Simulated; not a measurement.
# Au3Y3In3, a composed functional: a self-consistent calculation at fixed positions

Program: an electronic-structure code (development build), plane waves with its own PAW datasets. The cell is strained, with displaced atoms. It was generated, and needn't be a real material.

## Input

Lengths are in Å, energies in eV and positions fractional. Keys for the starting density, mixing and convergence are left out.

```yaml
crystal:
  lattice:
    - [3.720277, 6.469944, 0.259972]
    - [-4.080335, 6.677823, 0.1237]
    - [0.069226, 0.112528, 4.014438]
  atoms:
    - { symbol: Au, position: [0.317028, 0.339037, 0.014147] }
    - { symbol: Au, position: [0.678358, 0.600265, 0.049487] }
    - { symbol: "Y", position: [0.560645, 0.38564, 0.589131] }
    - { symbol: "Y", position: [0.39988, 0.989397, 0.499545] }
    - { symbol: "Y", position: [0.978591, 0.585943, 0.447701] }
    - { symbol: Au, position: [0.979921, 0.003557, 0.523564] }
    - { symbol: In, position: [0.254886, 0.746069, 0.020052] }
    - { symbol: In, position: [0.711452, 0.061445, 0.998276] }
    - { symbol: In, position: [0.943843, 0.242454, 0.940614] }
kpoints:
  mp_grid: { grid: [3, 3, 5], shift: [0.5, 0.0, 0.5] }
magnetization:
  spin_polarized: false
scf:
  occupations: { method: fermi_dirac }
  lower_state_search: "off"
hamiltonian:
  pseudopotentials: { kind: paw }
  xc:
    exchange: { pbe: { weight: 1.0, kappa: 0.617, mu: 0.2419 } }
    correlation: { pbe: { weight: 1.0, beta: 0.0627 } }
basis:
  ecutwfc: 420
```

## Result

- Free energy: -67949.7305 eV per cell, -7549.9701 eV per atom (its zero depends on the PAW datasets)
- Energy extrapolated to zero smearing: -67949.6488 eV per cell
- Valence electrons: 129
- k-points at the start of the run: 23
- Spin: not polarised

Electrons near each atom are the smooth valence density's integral over a sphere (radii in Å: Au 1.40, Y 1.40, In 1.40). The spheres may overlap, only waves up to 11 Å⁻¹ are summed, and the values aren't ionic charges.

| Atom | Electrons |
|---|---|
| Au 1 | 18.04 |
| Au 2 | 18.00 |
| Y 3 | 9.11 |
| Y 4 | 8.78 |
| Y 5 | 8.83 |
| Au 6 | 18.12 |
| In 7 | 11.57 |
| In 8 | 11.79 |
| In 9 | 11.82 |

Long-wave Fourier components of the smooth valence density, as its integral over the cell times exp(-iG·r), in electrons:

| h k l | d, Å | Re | Im |
|---|---|---|---|
| 0 1 0 | 6.866 | -0.62 | -9.89 |
| 1 1 0 | 6.559 | 15.1 | 0.64 |
| 1 0 0 | 6.539 | 3.30 | 4.82 |
| 0 0 1 | 4.007 | 21.8 | 0.24 |
| 1 2 0 | 3.906 | 30.5 | 8.45 |
| 1 -1 0 | 3.894 | 15.2 | 0.23 |
| 2 1 0 | 3.725 | 25.9 | 1.05 |
| 1 0 1 | 3.513 | -15.5 | 3.26 |
| 1 1 1 | 3.512 | -5.46 | 6.68 |
| 0 1 -1 | 3.464 | -28.0 | -11.3 |
| 0 1 1 | 3.458 | -10.4 | -0.74 |
| 0 2 0 | 3.433 | 10.1 | -6.85 |
| 1 1 -1 | 3.334 | -3.90 | -9.82 |
| 1 0 -1 | 3.329 | -13.3 | -1.01 |

This state isn't known to be the ground state.
